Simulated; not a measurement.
# B2La5Sn6, a composed functional: a self-consistent calculation at fixed positions

Program: an electronic-structure code (development build), plane waves with its own PAW datasets. The cell is a known structure type with other elements put in, then strained and with its atoms displaced. It was generated, and needn't be a real material.

## Input

Lengths are in Å, energies in eV and positions fractional. Keys for the starting density, mixing and convergence are left out.

```yaml
crystal:
  lattice:
    - [2.5e-05, 4.194467, -0.007818]
    - [7.180828, -2.097191, 0.04924]
    - [2.80134, 0.018557, -10.035291]
  atoms:
    - { symbol: B, position: [0.933812, 0.902689, 0.573108] }
    - { symbol: B, position: [0.071003, 0.110986, 0.418946] }
    - { symbol: La, position: [0.389074, 0.769611, 0.37322] }
    - { symbol: La, position: [0.600174, 0.238362, 0.630878] }
    - { symbol: La, position: [0.34508, 0.623616, 0.811742] }
    - { symbol: La, position: [0.664544, 0.374753, 0.180035] }
    - { symbol: Sn, position: [0.004503, 0.040456, 0.2613] }
    - { symbol: Sn, position: [0.983908, 0.942502, 0.73556] }
    - { symbol: Sn, position: [0.337262, 0.700902, 0.072158] }
    - { symbol: Sn, position: [0.675936, 0.30882, 0.923544] }
    - { symbol: La, position: [0.970784, 0.008733, 0.007414] }
    - { symbol: Sn, position: [0.178847, 0.349376, 0.40701] }
    - { symbol: Sn, position: [0.825694, 0.64578, 0.59121] }
kpoints:
  mp_grid: { grid: [5, 3, 2], shift: [0.5, 0.5, 0.0] }
magnetization:
  spin_polarized: false
scf:
  occupations: { method: fermi_dirac }
  lower_state_search: "off"
hamiltonian:
  pseudopotentials: { kind: paw }
  xc:
    exchange: { pbe: { weight: 1.0, kappa: 1.031, mu: 0.2468 } }
    correlation: { pbe: { weight: 1.0, beta: 0.0838 } }
basis:
  ecutwfc: 420
```

## Result

- Free energy: -67953.3671 eV per cell, -5227.1821 eV per atom (its zero depends on the PAW datasets)
- Energy extrapolated to zero smearing: -67953.2516 eV per cell
- Valence electrons: 145
- k-points at the start of the run: 16
- Spin: not polarised

Electrons near each atom are the smooth valence density's integral over a sphere (radii in Å: B 1.15, La 1.40, Sn 1.40). The spheres may overlap, only waves up to 11 Å⁻¹ are summed, and the values aren't ionic charges.

| Atom | Electrons |
|---|---|
| B 1 | 3.68 |
| B 2 | 3.89 |
| La 3 | 8.41 |
| La 4 | 8.40 |
| La 5 | 8.43 |
| La 6 | 8.40 |
| Sn 7 | 13.02 |
| Sn 8 | 12.99 |
| Sn 9 | 12.46 |
| Sn 10 | 12.55 |
| La 11 | 8.51 |
| Sn 12 | 13.09 |
| Sn 13 | 12.98 |

Long-wave Fourier components of the smooth valence density, as its integral over the cell times exp(-iG·r), in electrons:

| h k l | d, Å | Re | Im |
|---|---|---|---|
| 0 0 1 | 10.053 | -1.33 | -0.04 |
| 0 1 0 | 6.929 | 2.72 | 0.52 |
| 0 1 1 | 6.568 | -5.84 | -2.37 |
| 0 1 -1 | 5.112 | 9.20 | 1.27 |
| 0 0 2 | 5.026 | -0.37 | -1.02 |
| 0 1 2 | 4.697 | 0.23 | -1.55 |
| 1 -1 0 | 4.016 | 14.4 | 0.70 |
| 1 0 0 | 4.013 | 13.0 | 1.96 |
| 1 0 1 | 3.834 | -26.8 | 1.24 |
| 1 -1 -1 | 3.826 | -31.1 | 2.22 |
| 0 1 -2 | 3.639 | -29.1 | 0.05 |
| 1 -1 1 | 3.639 | 2.95 | 1.37 |
| 1 0 -1 | 3.629 | 4.15 | 2.42 |
| 0 2 1 | 3.578 | 4.73 | -0.85 |

This state isn't known to be the ground state.
